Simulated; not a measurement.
# Sr4Ga16, a composed functional: a self-consistent calculation at fixed positions

Program: an electronic-structure code (development build), plane waves with its own PAW datasets. The cell is strained, with displaced atoms. It was generated, and needn't be a real material.

## Input

Lengths are in Å, energies in eV and positions fractional. Keys for the starting density, mixing and convergence are left out.

```yaml
crystal:
  lattice:
    - [2.190422, 6.565328, 5.209072]
    - [6.85924, -2.326261, 5.261082]
    - [2.262735, 2.218431, -5.276333]
  atoms:
    - { symbol: Sr, position: [0.002778, 0.001208, 0.985452] }
    - { symbol: Sr, position: [0.013208, 0.494311, 0.489969] }
    - { symbol: Sr, position: [0.510721, 0.258567, 0.763981] }
    - { symbol: Sr, position: [0.493906, 0.766314, 0.263046] }
    - { symbol: Ga, position: [0.378288, 0.441194, 0.302473] }
    - { symbol: Ga, position: [0.381042, 0.944843, 0.834655] }
    - { symbol: Ga, position: [0.884267, 0.17939, 0.540698] }
    - { symbol: Ga, position: [0.885628, 0.685069, 0.034702] }
    - { symbol: Ga, position: [0.118432, 0.309342, 0.892552] }
    - { symbol: Ga, position: [0.118072, 0.819112, 0.436183] }
    - { symbol: Ga, position: [0.63175, 0.061627, 0.161612] }
    - { symbol: Ga, position: [0.628197, 0.567249, 0.708902] }
    - { symbol: Ga, position: [0.189376, 0.096892, 0.49434] }
    - { symbol: Ga, position: [0.191624, 0.617191, 0.055747] }
    - { symbol: Ga, position: [0.708448, 0.334293, 0.276655] }
    - { symbol: Ga, position: [0.704201, 0.841122, 0.771967] }
    - { symbol: Ga, position: [0.313588, 0.172462, 0.23621] }
    - { symbol: Ga, position: [0.312094, 0.670415, 0.743868] }
    - { symbol: Ga, position: [0.800786, 0.399181, 0.986931] }
    - { symbol: Ga, position: [0.806584, 0.906907, 0.466557] }
kpoints:
  mp_grid: { grid: [3, 3, 3], shift: [0.5, 0.0, 0.0] }
magnetization:
  spin_polarized: false
scf:
  occupations: { method: fermi_dirac }
  lower_state_search: "off"
hamiltonian:
  pseudopotentials: { kind: paw }
  xc:
    exchange: { pbe: { weight: 1.0, kappa: 0.979, mu: 0.1312 } }
    correlation: pbe
basis:
  ecutwfc: 420
```

## Result

- Free energy: -73844.5212 eV per cell, -3692.2261 eV per atom (its zero depends on the PAW datasets)
- Energy extrapolated to zero smearing: -73844.4158 eV per cell
- Valence electrons: 248
- k-points at the start of the run: 14
- Spin: not polarised

Electrons near each atom are the smooth valence density's integral over a sphere (radii in Å: Sr 1.40, Ga 1.40). The spheres may overlap, only waves up to 11 Å⁻¹ are summed, and the values aren't ionic charges.

| Atom | Electrons |
|---|---|
| Sr 1 | 8.01 |
| Sr 2 | 8.01 |
| Sr 3 | 8.01 |
| Sr 4 | 8.02 |
| Ga 5 | 12.02 |
| Ga 6 | 11.99 |
| Ga 7 | 12.09 |
| Ga 8 | 12.04 |
| Ga 9 | 11.95 |
| Ga 10 | 12.10 |
| Ga 11 | 12.08 |
| Ga 12 | 12.00 |
| Ga 13 | 12.19 |
| Ga 14 | 12.20 |
| Ga 15 | 12.19 |
| Ga 16 | 12.21 |
| Ga 17 | 12.16 |
| Ga 18 | 12.10 |
| Ga 19 | 12.14 |
| Ga 20 | 12.13 |

Long-wave Fourier components of the smooth valence density, as its integral over the cell times exp(-iG·r), in electrons:

| h k l | d, Å | Re | Im |
|---|---|---|---|
| 1 0 0 | 8.106 | 2.81 | 1.33 |
| 0 1 0 | 8.039 | 3.41 | -0.01 |
| 1 1 0 | 6.937 | 3.05 | 0.37 |
| 0 0 1 | 5.834 | 3.53 | -2.04 |
| 0 1 -1 | 5.528 | 1.86 | 4.82 |
| 1 1 -1 | 5.257 | -50.5 | 6.56 |
| 1 -1 0 | 4.962 | -1.07 | 0.67 |
| 1 0 -1 | 4.836 | -2.07 | 2.88 |
| 1 0 1 | 4.640 | -8.67 | 2.20 |
| 2 1 0 | 4.206 | -0.21 | 0.40 |
| 0 1 1 | 4.189 | -37.8 | 2.44 |
| 1 2 0 | 4.178 | -37.1 | 2.46 |
| 1 -1 1 | 4.093 | -38.3 | 0.08 |
| 1 2 -1 | 4.064 | 0.75 | -1.69 |

This state isn't known to be the ground state.
